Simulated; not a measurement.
# Mn2Br6Cs2, PBE0: a self-consistent calculation at fixed positions

Program: an electronic-structure code (development build), plane waves with its own PAW datasets. The cell is strained, with displaced atoms. It was generated, and needn't be a real material.

## Input

Lengths are in Å, energies in eV and positions fractional. Keys for the starting density, mixing and convergence are left out.

```yaml
crystal:
  lattice:
    - [3.856828, 6.756326, 0.056897]
    - [-4.014264, 6.847222, 0.037506]
    - [0.016594, 0.046641, 6.380073]
  atoms:
    - { symbol: Mn, position: [0.006564, 0.005965, 0.013377] }
    - { symbol: Mn, position: [0.999192, 0.99397, 0.49079] }
    - { symbol: Br, position: [0.123216, 0.166233, 0.220241] }
    - { symbol: Br, position: [0.867432, 0.307244, 0.715892] }
    - { symbol: Br, position: [0.687058, 0.170821, 0.280498] }
    - { symbol: Br, position: [0.830609, 0.875533, 0.782195] }
    - { symbol: Br, position: [0.177538, 0.693239, 0.273758] }
    - { symbol: Br, position: [0.31065, 0.811189, 0.756445] }
    - { symbol: Cs, position: [0.367769, 0.343309, 0.783308] }
    - { symbol: Cs, position: [0.662394, 0.657605, 0.254825] }
kpoints:
  mp_grid: { grid: [2, 2, 2], shift: [0, 0, 0] }
magnetization:
  spin_polarized: false
scf:
  occupations: { method: fermi_dirac }
hamiltonian:
  pseudopotentials: { kind: paw }
  xc: pbe0
basis:
  ecutwfc: 420
```

## Result

The hybrid ran on the mesh above. Its free energy and density were then corrected to a 3×3×3 mesh, by adding the change that a PBE run showed between the two meshes.

- Free energy: -35862.5009 eV per cell, -3586.2501 eV per atom (its zero depends on the PAW datasets)
- Valence electrons: 90
- k-points at the start of the run: 8
- Spin: not polarised

Electrons near each atom are the smooth valence density's integral over a sphere (radii in Å: Mn 1.40, Br 1.40, Cs 1.40). The spheres may overlap, only waves up to 11 Å⁻¹ are summed, and the values aren't ionic charges.

| Atom | Electrons |
|---|---|
| Mn 1 | 14.17 |
| Mn 2 | 14.14 |
| Br 3 | 6.20 |
| Br 4 | 6.11 |
| Br 5 | 6.13 |
| Br 6 | 6.12 |
| Br 7 | 6.13 |
| Br 8 | 6.12 |
| Cs 9 | 6.68 |
| Cs 10 | 6.68 |

Long-wave Fourier components of the smooth valence density, as the integral over the cell of the density times exp(-iG·r), in electrons:

| h k l | d, Å | Re | Im |
|---|---|---|---|
| 0 1 0 | 6.881 | 27.9 | -0.62 |
| 1 1 0 | 6.800 | 34.5 | -0.55 |
| 1 0 0 | 6.744 | 28.3 | 0.38 |
| 0 0 1 | 6.380 | 0.44 | -2.00 |
| 1 1 1 | 4.686 | -6.69 | -2.22 |
| 0 1 1 | 4.684 | 2.54 | -2.05 |
| 0 1 -1 | 4.672 | -0.78 | 0.44 |
| 1 0 1 | 4.662 | 1.71 | -5.06 |
| 1 1 -1 | 4.620 | 2.25 | 0.86 |
| 1 0 -1 | 4.608 | -2.31 | 0.03 |
| 1 2 0 | 3.968 | 24.4 | 1.77 |
| 1 -1 0 | 3.935 | 24.0 | 2.56 |
| 2 1 0 | 3.889 | 24.3 | -6.57 |
| 0 2 0 | 3.440 | 7.48 | -0.01 |

This state isn't known to be the ground state. Spin polarisation was switched off, and a magnetic state may lie much lower.
